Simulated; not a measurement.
# Rb3P6Tl, r2SCAN: a self-consistent calculation at fixed positions

Program: an electronic-structure code (development build), plane waves with its own PAW datasets. The cell is a known structure type with other elements put in, at an estimated volume. It was generated, and needn't be a real material.

## Input

Lengths are in Å, energies in eV and positions fractional. Keys for the starting density, mixing and convergence are left out.

```yaml
crystal:
  lattice:
    - [0.0, 6.902433, 0.0]
    - [6.902433, 0.0, 0.0]
    - [3.451216, 3.451216, -4.983916]
  atoms:
    - { symbol: Rb, position: [0.5, 0.5, 0.0] }
    - { symbol: P, position: [0.21, 0.21, 0.58] }
    - { symbol: P, position: [0.79, 0.79, 0.42] }
    - { symbol: Rb, position: [0.75, 0.25, 0.5] }
    - { symbol: Rb, position: [0.25, 0.75, 0.5] }
    - { symbol: P, position: [0.0, 0.29, 0.0] }
    - { symbol: P, position: [0.29, 0.0, 0.0] }
    - { symbol: P, position: [0.0, 0.71, 0.0] }
    - { symbol: P, position: [0.71, 0.0, 0.0] }
    - { symbol: Tl, position: [0.0, 0.0, 0.0] }
kpoints:
  mp_grid: { grid: [3, 3, 4], shift: [0.5, 0.5, 0.0] }
magnetization:
  spin_polarized: false
scf:
  occupations: { method: fermi_dirac, width: 0.0261 }
  lower_state_search: "off"
hamiltonian:
  pseudopotentials: { kind: paw }
  xc: r2scan
basis:
  ecutwfc: 500
```

## Result

- Free energy: -25823.5408 eV per cell, -2582.3541 eV per atom (its zero depends on the PAW datasets)
- Energy extrapolated to zero smearing: -25823.5263 eV per cell
- Valence electrons: 70
- k-points at the start of the run: 14
- Spin: not polarised

Electrons near each atom are the smooth valence density's integral over a sphere (radii in Å: Rb 1.40, P 1.39, Tl 1.40). The spheres may overlap, only waves up to 11 Å⁻¹ are summed, and the values aren't ionic charges.

| Atom | Electrons |
|---|---|
| Rb 1 | 7.52 |
| P 2 | 4.77 |
| P 3 | 4.77 |
| Rb 4 | 7.60 |
| Rb 5 | 7.60 |
| P 6 | 5.03 |
| P 7 | 5.03 |
| P 8 | 5.03 |
| P 9 | 5.03 |
| Tl 10 | 13.86 |

Long-wave Fourier components of the smooth valence density, as its integral over the cell times exp(-iG·r), in electrons:

| h k l | d, Å | Re | Im |
|---|---|---|---|
| 0 1 0 | 5.675 | 11.2 | 0.00 |
| 0 1 1 | 5.675 | 11.2 | 0.00 |
| 1 0 0 | 5.675 | 11.2 | 0.00 |
| 1 0 1 | 5.675 | 11.2 | 0.00 |
| 0 0 1 | 4.984 | 11.1 | 0.00 |
| 1 -1 0 | 4.881 | 6.74 | 0.00 |
| 1 1 1 | 4.881 | 6.75 | 0.00 |
| 1 -1 1 | 3.487 | 16.2 | 0.00 |
| 1 -1 -1 | 3.487 | 16.2 | 0.00 |
| 1 1 0 | 3.487 | 16.2 | 0.00 |
| 1 1 2 | 3.487 | 16.2 | 0.00 |
| 0 2 1 | 3.451 | 27.4 | 0.00 |
| 2 0 1 | 3.451 | 27.4 | 0.00 |
| 0 1 2 | 2.994 | 2.73 | 0.00 |

This state isn't known to be the ground state.
